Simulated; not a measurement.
# Cd4In6Br2, a composed functional +U: a self-consistent calculation at fixed positions

Program: an electronic-structure code (development build), plane waves with its own PAW datasets. The cell is a known structure type with other elements put in, at an estimated volume. It was generated, and needn't be a real material.

## Input

Lengths are in Å, energies in eV and positions fractional. Keys for the starting density, mixing and convergence are left out.

```yaml
crystal:
  lattice:
    - [4.252454, 4.828275, 0.0]
    - [4.252454, -4.828275, 0.0]
    - [1.606366, 0.0, -8.039088]
  atoms:
    - { symbol: Cd, position: [0.153, 0.847, 0.0] }
    - { symbol: Cd, position: [0.847, 0.153, 0.5] }
    - { symbol: Cd, position: [0.644, 0.36, 0.914] }
    - { symbol: Cd, position: [0.36, 0.644, 0.414] }
    - { symbol: In, position: [0.168, 0.074, 0.683] }
    - { symbol: In, position: [0.074, 0.168, 0.183] }
    - { symbol: In, position: [0.032, 0.452, 0.961] }
    - { symbol: In, position: [0.452, 0.032, 0.461] }
    - { symbol: In, position: [0.417, 0.323, 0.243] }
    - { symbol: In, position: [0.323, 0.417, 0.743] }
    - { symbol: Br, position: [0.623, 0.883, 0.96] }
    - { symbol: Br, position: [0.883, 0.623, 0.46] }
kpoints:
  mp_grid: { grid: [3, 3, 3], shift: [0.5, 0.5, 0.0] }
magnetization:
  spin_polarized: false
scf:
  occupations: { method: fermi_dirac }
  lower_state_search: "off"
hamiltonian:
  pseudopotentials: { kind: paw }
  xc: { exchange: r2scan, correlation: pbe }
  hubbard:
    projectors: all-electron-ortho-atomic
    sites: [{ species: In, l: d, u_eff: 6.4 }]
basis:
  ecutwfc: 500
```

## Result

- Free energy: -72319.6387 eV per cell, -6026.6366 eV per atom (its zero depends on the PAW datasets)
- Energy extrapolated to zero smearing: -72319.5557 eV per cell
- Valence electrons: 172
- k-points at the start of the run: 10
- Spin: not polarised

Electrons near each atom are the smooth valence density's integral over a sphere (radii in Å: Cd 1.40, In 1.40, Br 1.40). The spheres may overlap, only waves up to 11 Å⁻¹ are summed, and the values aren't ionic charges.

| Atom | Electrons |
|---|---|
| Cd 1 | 18.75 |
| Cd 2 | 18.75 |
| Cd 3 | 18.78 |
| Cd 4 | 18.78 |
| In 5 | 11.70 |
| In 6 | 11.70 |
| In 7 | 11.80 |
| In 8 | 11.80 |
| In 9 | 11.72 |
| In 10 | 11.72 |
| Br 11 | 6.07 |
| Br 12 | 6.07 |

Eigenvalues of the Hubbard occupation matrices (for one spin):

- In 5 4d: 1.00 1.00 1.00 1.00 1.00
- In 6 4d: 1.00 1.00 1.00 1.00 1.00
- In 7 4d: 1.00 1.00 1.00 1.00 1.00
- In 8 4d: 1.00 1.00 1.00 1.00 1.00
- In 9 4d: 1.00 1.00 1.00 1.00 1.00
- In 10 4d: 1.00 1.00 1.00 1.00 1.00

Long-wave Fourier components of the smooth valence density, as its integral over the cell times exp(-iG·r), in electrons:

| h k l | d, Å | Re | Im |
|---|---|---|---|
| 0 1 0 | 6.312 | -0.70 | -27.7 |
| 1 0 0 | 6.312 | -0.70 | -27.7 |
| 0 1 1 | 5.366 | -8.36 | -1.72 |
| 1 0 1 | 5.366 | 8.36 | 1.72 |
| 1 -1 0 | 4.828 | -3.29 | 0.00 |
| 0 1 -1 | 4.641 | -19.4 | 5.75 |
| 1 0 -1 | 4.641 | 19.4 | -5.75 |
| 1 1 0 | 4.170 | 35.5 | -2.39 |
| 1 -1 1 | 4.139 | 10.6 | -35.2 |
| 1 -1 -1 | 4.139 | -10.6 | -35.2 |
| 0 0 2 | 4.019 | 39.5 | 25.2 |
| 0 1 2 | 3.644 | 1.59 | -3.81 |
| 1 0 2 | 3.644 | 1.59 | -3.81 |
| 1 1 2 | 3.227 | 12.9 | 6.96 |

This state isn't known to be the ground state.
